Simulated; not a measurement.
# SnTe, r2SCAN: a self-consistent calculation at fixed positions

Program: an electronic-structure code (development build), plane waves with its own PAW datasets. The cell is a known structure type with other elements put in, at an estimated volume. It was generated, and needn't be a real material.

## Input

Lengths are in Å, energies in eV and positions fractional. Keys for the starting density, mixing and convergence are left out.

```yaml
crystal:
  lattice:
    - [0.0, 3.195966, 3.195966]
    - [3.195966, 0.0, 3.195966]
    - [3.195966, 3.195966, 0.0]
  atoms:
    - { symbol: Sn, position: [0.0, 0.0, 0.0] }
    - { symbol: Te, position: [0.5, 0.5, 0.5] }
kpoints:
  mp_grid: { grid: [5, 5, 5], shift: [0.0, 0.0, 0.0] }
magnetization:
  spin_polarized: false
scf:
  occupations: { method: fermi_dirac }
  lower_state_search: "off"
hamiltonian:
  pseudopotentials: { kind: paw }
  xc: r2scan
basis:
  ecutwfc: 500
```

## Result

- Free energy: -13033.9827 eV per cell, -6516.9913 eV per atom (its zero depends on the PAW datasets)
- Energy extrapolated to zero smearing: -13033.9811 eV per cell
- Valence electrons: 30
- k-points at the start of the run: 10
- Spin: not polarised

Electrons near each atom are the smooth valence density's integral over a sphere (radii in Å: Sn 1.40, Te 1.40). The spheres may overlap, only waves up to 11 Å⁻¹ are summed, and the values aren't ionic charges.

| Atom | Electrons |
|---|---|
| Sn 1 | 12.00 |
| Te 2 | 14.09 |

Long-wave Fourier components of the smooth valence density, as its integral over the cell times exp(-iG·r), in electrons:

| h k l | d, Å | Re | Im |
|---|---|---|---|
| 0 0 1 | 3.690 | -1.58 | 0.00 |
| 0 1 0 | 3.690 | -1.58 | 0.00 |
| 1 0 0 | 3.690 | -1.58 | 0.00 |
| 1 1 1 | 3.690 | -1.58 | 0.00 |
| 0 1 1 | 3.196 | 18.4 | 0.00 |
| 1 0 1 | 3.196 | 18.4 | 0.00 |
| 1 1 0 | 3.196 | 18.4 | 0.00 |
| 1 2 1 | 2.260 | 13.1 | 0.00 |
| 2 1 1 | 2.260 | 13.1 | 0.00 |
| 0 1 -1 | 2.260 | 13.1 | 0.00 |
| 1 0 -1 | 2.260 | 13.1 | 0.00 |
| 1 1 2 | 2.260 | 13.1 | 0.00 |
| 1 -1 0 | 2.260 | 13.1 | 0.00 |
| 0 1 2 | 1.927 | -0.65 | 0.00 |

This state isn't known to be the ground state.
